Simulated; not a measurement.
# Au2Tl4Ni3Cr3As3, a composed functional: a self-consistent calculation at fixed positions

Program: an electronic-structure code (development build), plane waves with its own PAW datasets. The cell is a stack of two films. It was generated, and needn't be a real material.

## Input

Lengths are in Å, energies in eV and positions fractional. Keys for the starting density, mixing and convergence are left out.

```yaml
crystal:
  lattice:
    - [5.902892, 0.03319, 0.01771]
    - [-2.980993, -5.349707, 0.014762]
    - [0.029191, -0.043725, 9.87184]
  atoms:
    - { symbol: Au, position: [0.567598, 0.374748, 0.168032] }
    - { symbol: Au, position: [0.068068, 0.365592, 0.164868] }
    - { symbol: Tl, position: [0.213449, 0.16999, 0.407847] }
    - { symbol: Tl, position: [0.562465, 0.87931, 0.272743] }
    - { symbol: Tl, position: [0.894116, 0.560102, 0.422209] }
    - { symbol: Tl, position: [0.088921, 0.884552, 0.086367] }
    - { symbol: Ni, position: [0.00194, 0.301182, 0.634056] }
    - { symbol: Ni, position: [0.74869, 0.787848, 0.641784] }
    - { symbol: Ni, position: [0.277991, 0.06249, 0.635657] }
    - { symbol: Cr, position: [0.021094, 0.654516, 0.843198] }
    - { symbol: Cr, position: [0.433416, 0.478768, 0.842383] }
    - { symbol: Cr, position: [0.581273, 0.036212, 0.84026] }
    - { symbol: As, position: [0.017398, 0.055031, 0.837025] }
    - { symbol: As, position: [0.661358, 0.377537, 0.63818] }
    - { symbol: As, position: [0.321571, 0.716543, 0.641392] }
kpoints:
  mp_grid: { grid: [4, 4, 2], shift: [0.5, 0.5, 0.5] }
magnetization:
  spin_polarized: false
scf:
  occupations: { method: cold, width: 0.0812 }
  lower_state_search: "off"
hamiltonian:
  pseudopotentials: { kind: paw }
  xc:
    exchange: { pbe: { weight: 1.0, kappa: 0.778, mu: 0.1892 } }
    correlation: pbesol
basis:
  ecutwfc: 420
```

## Result

- Free energy: -114012.4449 eV per cell, -7600.8297 eV per atom (its zero depends on the PAW datasets)
- Energy extrapolated to zero smearing: -114012.4423 eV per cell
- Valence electrons: 231
- k-points at the start of the run: 16
- Spin: not polarised

Electrons near each atom are the smooth valence density's integral over a sphere (radii in Å: Au 1.40, Tl 1.40, Ni 1.38, Cr 1.40, As 1.40). The spheres may overlap, only waves up to 11 Å⁻¹ are summed, and the values aren't ionic charges.

| Atom | Electrons |
|---|---|
| Au 1 | 17.71 |
| Au 2 | 17.70 |
| Tl 3 | 11.32 |
| Tl 4 | 11.18 |
| Tl 5 | 11.37 |
| Tl 6 | 11.30 |
| Ni 7 | 17.80 |
| Ni 8 | 17.72 |
| Ni 9 | 18.15 |
| Cr 10 | 13.11 |
| Cr 11 | 12.98 |
| Cr 12 | 12.97 |
| As 13 | 14.28 |
| As 14 | 14.63 |
| As 15 | 14.35 |

Long-wave Fourier components of the smooth valence density, as its integral over the cell times exp(-iG·r), in electrons:

| h k l | d, Å | Re | Im |
|---|---|---|---|
| 0 0 1 | 9.871 | -17.1 | 45.9 |
| 0 1 0 | 5.333 | -4.63 | -15.7 |
| 1 -1 0 | 5.189 | 10.2 | -12.1 |
| 1 0 0 | 5.140 | 13.7 | -7.82 |
| 0 0 2 | 4.936 | -43.2 | -44.7 |
| 0 1 1 | 4.709 | -12.7 | 15.5 |
| 0 1 -1 | 4.675 | 12.1 | -14.7 |
| 1 -1 1 | 4.595 | -0.23 | 5.68 |
| 1 -1 -1 | 4.591 | 2.39 | -2.18 |
| 1 0 1 | 4.577 | 1.04 | 0.27 |
| 1 0 -1 | 4.541 | 0.02 | -5.97 |
| 0 1 2 | 3.639 | -12.7 | 15.3 |
| 0 1 -2 | 3.606 | 14.2 | -7.19 |
| 1 -1 2 | 3.578 | -0.20 | -14.0 |

This state isn't known to be the ground state.
